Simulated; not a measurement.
# AlSbPt4, a composed functional: a self-consistent calculation at fixed positions

Program: an electronic-structure code (development build), plane waves with its own PAW datasets. The cell is a known structure type with other elements put in, then strained and with its atoms displaced. It was generated, and needn't be a real material.

## Input

Lengths are in Å, energies in eV and positions fractional. Keys for the starting density, mixing and convergence are left out.

```yaml
crystal:
  lattice:
    - [-2.900838, 2.899068, 3.945187]
    - [2.864132, -2.877105, 3.901891]
    - [2.904425, 2.880691, -3.928979]
  atoms:
    - { symbol: Al, position: [0.987594, 0.001493, 0.001164] }
    - { symbol: Sb, position: [0.246885, 0.72003, 0.490808] }
    - { symbol: Pt, position: [0.379562, 0.342293, 0.494205] }
    - { symbol: Pt, position: [0.628709, 0.147024, 0.022822] }
    - { symbol: Pt, position: [0.850647, 0.875226, 0.509162] }
    - { symbol: Pt, position: [0.122425, 0.62073, 0.979673] }
kpoints:
  mp_grid: { grid: [4, 4, 5], shift: [0.0, 0.5, 0.0] }
magnetization:
  spin_polarized: false
scf:
  occupations: { method: fermi_dirac, width: 0.0119 }
  lower_state_search: "off"
hamiltonian:
  pseudopotentials: { kind: paw }
  xc: { exchange: r2scan, correlation: pbe }
basis:
  ecutwfc: 500
```

## Result

- Free energy: -57175.8613 eV per cell, -9529.3102 eV per atom (its zero depends on the PAW datasets)
- Energy extrapolated to zero smearing: -57175.8610 eV per cell
- Valence electrons: 90
- k-points at the start of the run: 40
- Spin: not polarised

Electrons near each atom are the smooth valence density's integral over a sphere (radii in Å: Al 1.40, Sb 1.40, Pt 1.40). The spheres may overlap, only waves up to 11 Å⁻¹ are summed, and the values aren't ionic charges.

| Atom | Electrons |
|---|---|
| Al 1 | 3.33 |
| Sb 2 | 13.70 |
| Pt 3 | 17.16 |
| Pt 4 | 17.02 |
| Pt 5 | 17.02 |
| Pt 6 | 17.05 |

Long-wave Fourier components of the smooth valence density, as its integral over the cell times exp(-iG·r), in electrons:

| h k l | d, Å | Re | Im |
|---|---|---|---|
| 1 0 -1 | 4.669 | 2.72 | 6.85 |
| 1 0 0 | 4.666 | 0.28 | -9.44 |
| 0 1 -1 | 4.641 | 2.99 | -9.53 |
| 0 1 0 | 4.627 | -0.03 | 7.97 |
| 0 0 1 | 4.085 | -9.74 | -0.56 |
| 1 -1 0 | 4.080 | -9.83 | -0.52 |
| 1 1 -1 | 3.923 | -3.41 | -1.13 |
| 1 -1 1 | 2.890 | -33.1 | -0.79 |
| 1 -1 -1 | 2.884 | -32.5 | -2.55 |
| 2 0 -1 | 2.843 | 11.7 | -40.8 |
| 1 1 -2 | 2.834 | 5.90 | 41.3 |
| 1 1 0 | 2.826 | 6.52 | 42.5 |
| 0 2 -1 | 2.813 | 10.6 | -37.6 |
| 2 -1 0 | 2.460 | -1.65 | 10.9 |

This state isn't known to be the ground state.
